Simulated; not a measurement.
# Te4CrNb2, PBE: a self-consistent calculation at fixed positions

Program: an electronic-structure code (development build), plane waves with its own PAW datasets. The cell is a slab in vacuum. It was generated, and needn't be a real material.

## Input

Lengths are in Å, energies in eV and positions fractional. Keys for the starting density, mixing and convergence are left out.

```yaml
crystal:
  lattice:
    - [6.627934, 0.0, 0.0]
    - [-0.136004, 3.842136, 0.0]
    - [0.0, 0.0, 19.420572]
  atoms:
    - { symbol: Te, position: [0.883638, 0.601445, 0.057815] }
    - { symbol: Te, position: [0.774108, 0.098619, 0.217089] }
    - { symbol: Cr, position: [0.598474, 0.581849, 0.30522] }
    - { symbol: Te, position: [0.23023, 0.535409, 0.236321] }
    - { symbol: Te, position: [0.384304, 0.996436, 0.039372] }
    - { symbol: Nb, position: [0.115931, 0.043264, 0.146373] }
    - { symbol: Nb, position: [0.500224, 0.559823, 0.125839] }
kpoints:
  mp_grid: { grid: [3, 5, 1], shift: [0.5, 0.5, 0.0] }
magnetization:
  spin_polarized: false
scf:
  occupations: { method: fermi_dirac }
  lower_state_search: "off"
hamiltonian:
  pseudopotentials: { kind: paw }
  xc: pbe
basis:
  ecutwfc: 420
```

## Result

- Free energy: -40399.4774 eV per cell, -5771.3539 eV per atom (its zero depends on the PAW datasets)
- Energy extrapolated to zero smearing: -40399.2655 eV per cell
- Valence electrons: 104
- k-points at the start of the run: 8
- Spin: not polarised

Electrons near each atom are the smooth valence density's integral over a sphere (radii in Å: Te 1.40, Cr 1.40, Nb 1.40). The spheres may overlap, only waves up to 11 Å⁻¹ are summed, and the values aren't ionic charges.

| Atom | Electrons |
|---|---|
| Te 1 | 14.10 |
| Te 2 | 14.16 |
| Cr 3 | 12.84 |
| Te 4 | 14.28 |
| Te 5 | 14.30 |
| Nb 6 | 11.41 |
| Nb 7 | 11.32 |

Long-wave Fourier components of the smooth valence density, as its integral over the cell times exp(-iG·r), in electrons:

| h k l | d, Å | Re | Im |
|---|---|---|---|
| 0 0 1 | 19.421 | 46.7 | -72.8 |
| 0 0 2 | 9.710 | -17.7 | -41.0 |
| 1 0 0 | 6.624 | -9.26 | -0.13 |
| 0 0 3 | 6.473 | -2.27 | -2.26 |
| 1 0 1 | 6.269 | 2.60 | 0.48 |
| 1 0 -1 | 6.269 | -0.86 | -11.5 |
| 1 0 2 | 5.472 | -5.52 | -10.0 |
| 1 0 -2 | 5.472 | 7.35 | 2.52 |
| 0 0 4 | 4.855 | 13.0 | -16.0 |
| 1 0 3 | 4.630 | -14.0 | 5.71 |
| 1 0 -3 | 4.630 | -9.73 | 5.24 |
| 1 0 4 | 3.916 | 6.08 | 12.2 |
| 1 0 -4 | 3.916 | -5.76 | -12.3 |
| 0 0 5 | 3.884 | -2.30 | -21.6 |

This state isn't known to be the ground state.
